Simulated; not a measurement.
# Y2O4Cu2, r2SCAN: a self-consistent calculation at fixed positions

Program: an electronic-structure code (development build), plane waves with its own PAW datasets. The cell is strained, with displaced atoms. It was generated, and needn't be a real material.

## Input

Lengths are in Å, energies in eV and positions fractional. Keys for the starting density, mixing and convergence are left out.

```yaml
crystal:
  lattice:
    - [1.790762, 3.103229, -0.001566]
    - [-1.789193, 3.102323, -0.000849]
    - [-0.002311, -0.004494, 11.544574]
  atoms:
    - { symbol: "Y", position: [0.985156, 0.045582, 0.002871] }
    - { symbol: "Y", position: [0.992855, 0.007477, 0.496357] }
    - { symbol: O, position: [0.359344, 0.339782, 0.089623] }
    - { symbol: O, position: [0.643157, 0.678681, 0.59423] }
    - { symbol: O, position: [0.327301, 0.330909, 0.408168] }
    - { symbol: O, position: [0.632748, 0.707955, 0.915782] }
    - { symbol: Cu, position: [0.339379, 0.323337, 0.243085] }
    - { symbol: Cu, position: [0.678391, 0.66837, 0.744348] }
kpoints:
  mp_grid: { grid: [6, 6, 2], shift: [0.0, 0.0, 0.5] }
magnetization:
  spin_polarized: false
scf:
  occupations: { method: fermi_dirac }
  lower_state_search: "off"
hamiltonian:
  pseudopotentials: { kind: paw }
  xc: r2scan
basis:
  ecutwfc: 500
```

## Result

- Free energy: -23266.1447 eV per cell, -2908.2681 eV per atom (its zero depends on the PAW datasets)
- Energy extrapolated to zero smearing: -23266.1447 eV per cell
- Valence electrons: 84
- k-points at the start of the run: 36
- Spin: not polarised

Electrons near each atom are the smooth valence density's integral over a sphere (radii in Å: Y 1.40, O 0.95, Cu 1.40). The spheres may overlap, only waves up to 11 Å⁻¹ are summed, and the values aren't ionic charges.

| Atom | Electrons |
|---|---|
| Y 1 | 8.95 |
| Y 2 | 8.87 |
| O 3 | 5.79 |
| O 4 | 5.78 |
| O 5 | 5.73 |
| O 6 | 5.73 |
| Cu 7 | 18.98 |
| Cu 8 | 18.96 |

Long-wave Fourier components of the smooth valence density, as the integral over the cell of the density times exp(-iG·r), in electrons:

| h k l | d, Å | Re | Im |
|---|---|---|---|
| 0 0 1 | 11.545 | 0.41 | -0.49 |
| 0 0 2 | 5.772 | -8.14 | -2.92 |
| 0 0 3 | 3.848 | 0.83 | -0.86 |
| 1 1 0 | 3.103 | -13.9 | -0.36 |
| 1 0 0 | 3.102 | -14.6 | 0.92 |
| 0 1 0 | 3.100 | -11.2 | -1.46 |
| 1 1 -1 | 2.997 | -32.6 | 1.67 |
| 1 0 -1 | 2.996 | 32.0 | -1.17 |
| 1 1 1 | 2.996 | 33.1 | -0.66 |
| 1 0 1 | 2.995 | -34.2 | 0.39 |
| 0 1 -1 | 2.994 | 34.6 | -1.70 |
| 0 1 1 | 2.994 | -34.2 | -1.85 |
| 0 0 4 | 2.886 | 27.3 | 5.17 |
| 1 1 -2 | 2.734 | 21.0 | -1.42 |

This state isn't known to be the ground state.
